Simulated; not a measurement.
# HgLu4Cd, r2SCAN: a self-consistent calculation at fixed positions

Program: an electronic-structure code (development build), plane waves with its own PAW datasets. The cell is a known structure type with other elements put in, at an estimated volume. It was generated, and needn't be a real material.

## Input

Lengths are in Å, energies in eV and positions fractional. Keys for the starting density, mixing and convergence are left out.

```yaml
crystal:
  lattice:
    - [0.0, 0.0, 4.511277]
    - [5.980307, -5.980307, 2.255638]
    - [5.980307, 5.980307, -2.255638]
  atoms:
    - { symbol: Hg, position: [0.0, 0.0, 0.0] }
    - { symbol: Lu, position: [0.424, 0.014, 0.282] }
    - { symbol: Lu, position: [0.562, 0.282, 0.986] }
    - { symbol: Lu, position: [0.156, 0.986, 0.718] }
    - { symbol: Lu, position: [0.858, 0.718, 0.014] }
    - { symbol: Cd, position: [0.75, 0.5, 0.5] }
kpoints:
  mp_grid: { grid: [4, 2, 2], shift: [0.5, 0.0, 0.0] }
magnetization:
  spin_polarized: false
scf:
  occupations: { method: fermi_dirac }
  lower_state_search: "off"
hamiltonian:
  pseudopotentials: { kind: paw }
  xc: r2scan
basis:
  ecutwfc: 500
```

## Result

- Free energy: -81063.8979 eV per cell, -13510.6497 eV per atom (its zero depends on the PAW datasets)
- Energy extrapolated to zero smearing: -81063.7359 eV per cell
- Valence electrons: 140
- k-points at the start of the run: 8
- Spin: not polarised

Electrons near each atom are the smooth valence density's integral over a sphere (radii in Å: Hg 1.40, Lu 1.40, Cd 1.40). The spheres may overlap, only waves up to 11 Å⁻¹ are summed, and the values aren't ionic charges.

| Atom | Electrons |
|---|---|
| Hg 1 | 18.92 |
| Lu 2 | 22.61 |
| Lu 3 | 22.61 |
| Lu 4 | 22.61 |
| Lu 5 | 22.60 |
| Cd 6 | 18.53 |

Long-wave Fourier components of the smooth valence density, as its integral over the cell times exp(-iG·r), in electrons:

| h k l | d, Å | Re | Im |
|---|---|---|---|
| 0 0 1 | 8.457 | 37.3 | 0.00 |
| 0 1 0 | 8.457 | 37.3 | 0.00 |
| 0 1 1 | 5.980 | 18.1 | 0.00 |
| 0 1 -1 | 5.980 | 18.1 | 0.00 |
| 0 0 2 | 4.229 | 34.4 | 0.00 |
| 0 2 0 | 4.229 | 34.4 | 0.00 |
| 1 0 0 | 4.221 | 3.08 | 13.5 |
| 1 0 -1 | 4.221 | 3.10 | -13.5 |
| 1 1 0 | 4.221 | 3.10 | -13.5 |
| 1 1 -1 | 4.221 | 3.12 | 13.5 |
| 0 1 2 | 3.782 | -35.3 | -0.01 |
| 0 1 -2 | 3.782 | -50.9 | 0.00 |
| 0 2 1 | 3.782 | -50.9 | 0.00 |
| 0 2 -1 | 3.782 | -35.3 | 0.00 |

This state isn't known to be the ground state.
